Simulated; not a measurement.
# Sn2Ho2N6Fe2C2, PBE: a self-consistent calculation at fixed positions

Program: an electronic-structure code (development build), plane waves with its own PAW datasets. The cell is a stack of two films. It was generated, and needn't be a real material.

## Input

Lengths are in Å, energies in eV and positions fractional. Keys for the starting density, mixing and convergence are left out.

```yaml
crystal:
  lattice:
    - [3.427658, -0.016337, -0.005869]
    - [1.727975, -2.967818, -0.038085]
    - [-0.038069, 0.263286, 22.419923]
  atoms:
    - { symbol: Sn, position: [0.647841, 0.658932, 0.447533] }
    - { symbol: Sn, position: [0.605573, 0.679678, 0.1805] }
    - { symbol: Ho, position: [0.919565, 0.022208, 0.045394] }
    - { symbol: Ho, position: [0.285992, 0.329314, 0.316783] }
    - { symbol: "N", position: [0.287669, 0.340774, 0.506357] }
    - { symbol: "N", position: [0.951612, 0.963332, 0.233195] }
    - { symbol: Fe, position: [0.826325, 0.479822, 0.847226] }
    - { symbol: Fe, position: [0.821934, 0.486487, 0.637682] }
    - { symbol: "N", position: [0.530612, 0.172557, 0.794874] }
    - { symbol: "N", position: [0.176034, 0.803402, 0.586481] }
    - { symbol: "N", position: [0.52235, 0.121897, 0.683583] }
    - { symbol: "N", position: [0.178597, 0.850204, 0.89009] }
    - { symbol: C, position: [0.504282, 0.161788, 0.73509] }
    - { symbol: C, position: [0.178621, 0.825786, 0.947719] }
kpoints:
  mp_grid: { grid: [6, 6, 1], shift: [0.0, 0.0, 0.5] }
magnetization:
  spin_polarized: false
scf:
  occupations: { method: fermi_dirac }
  lower_state_search: "off"
hamiltonian:
  pseudopotentials: { kind: paw }
  xc: pbe
basis:
  ecutwfc: 420
```

## Result

- Free energy: -46439.2012 eV per cell, -3317.0858 eV per atom (its zero depends on the PAW datasets)
- Energy extrapolated to zero smearing: -46438.3591 eV per cell
- Valence electrons: 140
- k-points at the start of the run: 20
- Spin: not polarised

Electrons near each atom are the smooth valence density's integral over a sphere (radii in Å: Sn 1.40, Ho 1.40, N 1.02, Fe 1.40, C 1.06). The spheres may overlap, only waves up to 11 Å⁻¹ are summed, and the values aren't ionic charges.

| Atom | Electrons |
|---|---|
| Sn 1 | 12.15 |
| Sn 2 | 12.24 |
| Ho 3 | 19.04 |
| Ho 4 | 18.96 |
| N 5 | 4.43 |
| N 6 | 4.72 |
| Fe 7 | 15.33 |
| Fe 8 | 15.26 |
| N 9 | 5.02 |
| N 10 | 4.31 |
| N 11 | 5.44 |
| N 12 | 5.13 |
| C 13 | 5.13 |
| C 14 | 4.11 |

Long-wave Fourier components of the smooth valence density, as its integral over the cell times exp(-iG·r), in electrons:

| h k l | d, Å | Re | Im |
|---|---|---|---|
| 0 0 1 | 22.415 | 0.91 | -1.20 |
| 0 0 2 | 11.208 | -7.03 | 1.00 |
| 0 0 3 | 7.472 | 5.92 | 4.71 |
| 0 0 4 | 5.604 | -10.8 | -12.5 |
| 0 0 5 | 4.483 | 0.60 | -36.5 |
| 0 0 6 | 3.736 | 26.7 | -0.61 |
| 0 0 7 | 3.202 | -3.89 | -36.2 |
| 1 1 0 | 2.978 | -4.75 | -11.3 |
| 0 1 0 | 2.959 | -12.6 | -3.41 |
| 1 1 -1 | 2.958 | 12.5 | 2.61 |
| 1 0 0 | 2.954 | 5.33 | 16.0 |
| 1 1 1 | 2.947 | 34.7 | 1.61 |
| 0 1 -1 | 2.942 | 18.8 | 11.4 |
| 1 0 1 | 2.932 | 1.29 | 13.3 |

This state isn't known to be the ground state.
